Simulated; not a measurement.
# Al12Y2, PBE: a self-consistent calculation at fixed positions

Program: an electronic-structure code (development build), plane waves with its own PAW datasets. The cell is a known structure type with other elements put in, then strained and with its atoms displaced. It was generated, and needn't be a real material.

## Input

Lengths are in Å, energies in eV and positions fractional. Keys for the starting density, mixing and convergence are left out.

```yaml
crystal:
  lattice:
    - [5.529356, -0.187184, -0.117381]
    - [-0.187184, 5.714795, 0.043245]
    - [-0.149001, 0.054894, 7.093407]
  atoms:
    - { symbol: Al, position: [0.015959, 0.009613, 0.153119] }
    - { symbol: Al, position: [0.002891, 0.998395, 0.858243] }
    - { symbol: Al, position: [0.493775, 0.502499, 0.843738] }
    - { symbol: Al, position: [0.487958, 0.506978, 0.160206] }
    - { symbol: Al, position: [0.683579, 0.180115, 0.338135] }
    - { symbol: Al, position: [0.812415, 0.679915, 0.3607] }
    - { symbol: Al, position: [0.318212, 0.817101, 0.33327] }
    - { symbol: Al, position: [0.181102, 0.3088, 0.348997] }
    - { symbol: Al, position: [0.693215, 0.821502, 0.652018] }
    - { symbol: Al, position: [0.815245, 0.330348, 0.653641] }
    - { symbol: Al, position: [0.293196, 0.188107, 0.644149] }
    - { symbol: Al, position: [0.187187, 0.678648, 0.66093] }
    - { symbol: "Y", position: [0.002239, 0.488276, 0.980334] }
    - { symbol: "Y", position: [0.48663, 0.985507, 0.982187] }
kpoints:
  mp_grid: { grid: [3, 3, 3], shift: [0.5, 0.5, 0.5] }
magnetization:
  spin_polarized: false
scf:
  occupations: { method: fermi_dirac }
  lower_state_search: "off"
hamiltonian:
  pseudopotentials: { kind: paw }
  xc: pbe
basis:
  ecutwfc: 420
```

## Result

- Free energy: -14144.2454 eV per cell, -1010.3032 eV per atom (its zero depends on the PAW datasets)
- Energy extrapolated to zero smearing: -14144.1886 eV per cell
- Valence electrons: 58
- k-points at the start of the run: 14
- Spin: not polarised

Electrons near each atom are the smooth valence density's integral over a sphere (radii in Å: Al 1.40, Y 1.40). The spheres may overlap, only waves up to 11 Å⁻¹ are summed, and the values aren't ionic charges.

| Atom | Electrons |
|---|---|
| Al 1 | 2.82 |
| Al 2 | 2.83 |
| Al 3 | 2.76 |
| Al 4 | 2.73 |
| Al 5 | 2.33 |
| Al 6 | 2.37 |
| Al 7 | 2.42 |
| Al 8 | 2.52 |
| Al 9 | 2.45 |
| Al 10 | 2.42 |
| Al 11 | 2.47 |
| Al 12 | 2.44 |
| Y 13 | 9.22 |
| Y 14 | 9.20 |

Long-wave Fourier components of the smooth valence density, as its integral over the cell times exp(-iG·r), in electrons:

| h k l | d, Å | Re | Im |
|---|---|---|---|
| 0 0 1 | 7.088 | 13.6 | 2.05 |
| 0 1 0 | 5.705 | -0.13 | 0.12 |
| 1 0 0 | 5.517 | 0.31 | -1.35 |
| 0 1 1 | 4.473 | 0.09 | -0.23 |
| 1 0 -1 | 4.444 | 0.10 | -1.46 |
| 0 1 -1 | 4.416 | 0.49 | 0.69 |
| 1 0 1 | 4.269 | -0.11 | -0.63 |
| 1 -1 0 | 4.104 | -10.4 | 0.96 |
| 1 1 0 | 3.841 | -10.3 | -1.98 |
| 1 -1 -1 | 3.615 | -10.0 | 2.14 |
| 0 0 2 | 3.544 | 8.29 | 2.97 |
| 1 -1 1 | 3.491 | -10.0 | -0.72 |
| 1 1 -1 | 3.406 | -9.09 | 0.18 |
| 1 1 1 | 3.349 | -9.06 | -2.91 |

This state isn't known to be the ground state.
